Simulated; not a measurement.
# Ag2Ga2Se4, a composed functional: a self-consistent calculation at fixed positions

Program: an electronic-structure code (development build), plane waves with its own PAW datasets. The cell is strained, with displaced atoms. It was generated, and needn't be a real material.

## Input

Lengths are in Å, energies in eV and positions fractional. Keys for the starting density, mixing and convergence are left out.

```yaml
crystal:
  lattice:
    - [-0.162828, 5.850528, -0.067241]
    - [5.93483, -0.162828, -0.127088]
    - [3.001748, 2.905091, -5.433353]
  atoms:
    - { symbol: Ag, position: [0.022298, 0.98358, 0.001321] }
    - { symbol: Ag, position: [0.718053, 0.238121, 0.516065] }
    - { symbol: Ga, position: [0.468135, 0.47119, 0.040523] }
    - { symbol: Ga, position: [0.261091, 0.763762, 0.497863] }
    - { symbol: Se, position: [0.369426, 0.388979, 0.745983] }
    - { symbol: Se, position: [0.563519, 0.080486, 0.286242] }
    - { symbol: Se, position: [0.839662, 0.888178, 0.742012] }
    - { symbol: Se, position: [0.171466, 0.618889, 0.233877] }
kpoints:
  mp_grid: { grid: [2, 2, 2], shift: [0, 0, 0] }
magnetization:
  spin_polarized: false
scf:
  occupations: { method: fermi_dirac }
hamiltonian:
  pseudopotentials: { kind: paw }
  xc: { exchange: pbe, correlation: pbe, exx: { coeff: 0.228 } }
basis:
  ecutwfc: 420
```

## Result

The hybrid ran on the mesh above. Its free energy and density were then corrected to a 4×4×4 mesh, by adding the change that a PBE run showed between the two meshes.

- Free energy: -44635.6094 eV per cell, -5579.4512 eV per atom (its zero depends on the PAW datasets)
- Valence electrons: 128
- k-points at the start of the run: 8
- Spin: not polarised

Electrons near each atom are the smooth valence density's integral over a sphere (radii in Å: Ag 1.40, Ga 1.40, Se 1.40). The spheres may overlap, only waves up to 11 Å⁻¹ are summed, and the values aren't ionic charges.

| Atom | Electrons |
|---|---|
| Ag 1 | 18.15 |
| Ag 2 | 18.29 |
| Ga 3 | 12.21 |
| Ga 4 | 12.55 |
| Se 5 | 15.25 |
| Se 6 | 15.55 |
| Se 7 | 15.18 |
| Se 8 | 15.29 |

Long-wave Fourier components of the smooth valence density, as the integral over the cell of the density times exp(-iG·r), in electrons:

| h k l | d, Å | Re | Im |
|---|---|---|---|
| 0 0 1 | 5.331 | -3.06 | -0.97 |
| 0 1 1 | 5.278 | 3.58 | 8.20 |
| 1 0 1 | 5.178 | 2.23 | -5.90 |
| 0 1 0 | 5.084 | 9.40 | -2.72 |
| 1 0 0 | 5.071 | -6.96 | -4.80 |
| 1 -1 0 | 4.281 | -0.24 | 2.79 |
| 1 1 1 | 4.048 | -0.85 | 0.93 |
| 1 -1 -1 | 3.361 | 48.3 | -42.1 |
| 1 -1 1 | 3.316 | 43.7 | 40.2 |
| 1 1 2 | 3.300 | 50.2 | -47.8 |
| 1 1 0 | 3.153 | 38.2 | 47.1 |
| 0 1 2 | 3.109 | 6.80 | 3.29 |
| 1 0 2 | 3.070 | 6.06 | 3.28 |
| 1 0 -1 | 3.004 | 18.4 | -14.1 |

This state isn't known to be the ground state.
